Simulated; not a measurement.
# Cr2Hg2O8, a composed functional: a self-consistent calculation at fixed positions

Program: an electronic-structure code (development build), plane waves with its own PAW datasets. The cell is a known structure type with other elements put in, at an estimated volume. It was generated, and needn't be a real material.

## Input

Lengths are in Å, energies in eV and positions fractional. Keys for the starting density, mixing and convergence are left out.

```yaml
crystal:
  lattice:
    - [0.0, 5.190627, 0.0]
    - [5.190627, 0.0, 0.0]
    - [2.595314, 2.595314, -5.727665]
  atoms:
    - { symbol: Cr, position: [0.375, 0.125, 0.75] }
    - { symbol: Cr, position: [0.625, 0.875, 0.25] }
    - { symbol: Hg, position: [0.875, 0.625, 0.75] }
    - { symbol: Hg, position: [0.125, 0.375, 0.25] }
    - { symbol: O, position: [0.2206, 0.346, 0.5866] }
    - { symbol: O, position: [0.846, 0.1928, 0.0866] }
    - { symbol: O, position: [0.6928, 0.0674, 0.5866] }
    - { symbol: O, position: [0.5674, 0.7206, 0.0866] }
    - { symbol: O, position: [0.7794, 0.654, 0.4134] }
    - { symbol: O, position: [0.154, 0.8072, 0.9134] }
    - { symbol: O, position: [0.3072, 0.9326, 0.4134] }
    - { symbol: O, position: [0.4326, 0.2794, 0.9134] }
kpoints:
  mp_grid: { grid: [4, 4, 3], shift: [0.5, 0.5, 0.5] }
magnetization:
  spin_polarized: false
scf:
  occupations: { method: fermi_dirac }
  lower_state_search: "off"
hamiltonian:
  pseudopotentials: { kind: paw }
  xc: { exchange: b88, correlation: lda }
basis:
  ecutwfc: 420
```

## Result

- Free energy: -39325.7662 eV per cell, -3277.1472 eV per atom (its zero depends on the PAW datasets)
- Energy extrapolated to zero smearing: -39325.7646 eV per cell
- Valence electrons: 116
- k-points at the start of the run: 24
- Spin: not polarised

Electrons near each atom are the smooth valence density's integral over a sphere (radii in Å: Cr 1.40, Hg 1.40, O 0.95). The spheres may overlap, only waves up to 11 Å⁻¹ are summed, and the values aren't ionic charges.

| Atom | Electrons |
|---|---|
| Cr 1 | 15.91 |
| Cr 2 | 15.91 |
| Hg 3 | 18.27 |
| Hg 4 | 18.27 |
| O 5 | 5.65 |
| O 6 | 5.65 |
| O 7 | 5.65 |
| O 8 | 5.65 |
| O 9 | 5.65 |
| O 10 | 5.65 |
| O 11 | 5.65 |
| O 12 | 5.65 |

Long-wave Fourier components of the smooth valence density, as its integral over the cell times exp(-iG·r), in electrons:

| h k l | d, Å | Re | Im |
|---|---|---|---|
| 0 1 1 | 4.728 | -1.17 | 0.00 |
| 1 0 1 | 4.728 | -1.17 | 0.00 |
| 0 1 0 | 4.728 | -1.17 | 0.00 |
| 1 0 0 | 4.728 | 1.17 | 0.00 |
| 1 -1 1 | 3.090 | 45.2 | 0.00 |
| 1 -1 -1 | 3.090 | -45.2 | 0.00 |
| 1 1 0 | 3.090 | -45.2 | 0.00 |
| 1 1 2 | 3.090 | 45.2 | 0.00 |
| 0 1 2 | 3.076 | -2.52 | 0.00 |
| 0 1 -1 | 3.076 | -2.52 | 0.00 |
| 1 0 2 | 3.076 | 2.52 | 0.00 |
| 1 0 -1 | 3.076 | -2.52 | 0.00 |
| 0 0 2 | 2.864 | -25.9 | 0.00 |
| 0 2 1 | 2.595 | 19.9 | 0.00 |

This state isn't known to be the ground state.
